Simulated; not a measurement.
# K2HgO2, PBE: a self-consistent calculation at fixed positions

Program: an electronic-structure code (development build), plane waves with its own PAW datasets. The cell is strained, with displaced atoms. It was generated, and needn't be a real material.

## Input

Lengths are in Å, energies in eV and positions fractional. Keys for the starting density, mixing and convergence are left out.

```yaml
crystal:
  lattice:
    - [0.040894, 3.894282, 0.048862]
    - [3.896992, 0.040894, -0.050836]
    - [2.05876, 1.881258, -6.980597]
  atoms:
    - { symbol: K, position: [0.356189, 0.338764, 0.333891] }
    - { symbol: K, position: [0.606096, 0.683019, 0.659044] }
    - { symbol: Hg, position: [0.051015, 0.049153, 0.001129] }
    - { symbol: O, position: [0.070093, 0.119465, 0.724907] }
    - { symbol: O, position: [0.859831, 0.920438, 0.290527] }
kpoints:
  mp_grid: { grid: [5, 5, 3], shift: [0.5, 0.0, 0.5] }
magnetization:
  spin_polarized: false
scf:
  occupations: { method: fermi_dirac, width: 0.015 }
  lower_state_search: "off"
hamiltonian:
  pseudopotentials: { kind: paw }
  xc: pbe
basis:
  ecutwfc: 420
```

## Result

- Free energy: -18024.0253 eV per cell, -3604.8051 eV per atom (its zero depends on the PAW datasets)
- Energy extrapolated to zero smearing: -18024.0253 eV per cell
- Valence electrons: 50
- k-points at the start of the run: 38
- Spin: not polarised

Electrons near each atom are the smooth valence density's integral over a sphere (radii in Å: K 1.40, Hg 1.40, O 0.95). The spheres may overlap, only waves up to 11 Å⁻¹ are summed, and the values aren't ionic charges.

| Atom | Electrons |
|---|---|
| K 1 | 7.89 |
| K 2 | 7.89 |
| Hg 3 | 18.78 |
| O 4 | 5.56 |
| O 5 | 5.56 |

Long-wave Fourier components of the smooth valence density, as the integral over the cell of the density times exp(-iG·r), in electrons:

| h k l | d, Å | Re | Im |
|---|---|---|---|
| 0 0 1 | 6.976 | 7.46 | -0.20 |
| 0 1 1 | 3.778 | 11.9 | -4.99 |
| 1 0 0 | 3.774 | 13.3 | -3.85 |
| 0 1 0 | 3.727 | 16.4 | -5.05 |
| 1 0 1 | 3.725 | 15.3 | -4.30 |
| 0 0 2 | 3.488 | -0.56 | 0.48 |
| 0 1 2 | 3.026 | 13.4 | -2.28 |
| 1 0 -1 | 3.023 | 15.1 | -4.75 |
| 1 0 2 | 2.949 | 12.3 | -3.59 |
| 0 1 -1 | 2.948 | 15.1 | -4.05 |
| 1 1 1 | 2.784 | 25.9 | -5.93 |
| 1 -1 0 | 2.724 | 27.9 | 4.31 |
| 1 1 2 | 2.586 | -2.78 | -7.07 |
| 1 1 0 | 2.585 | 8.36 | -6.26 |

This state isn't known to be the ground state.
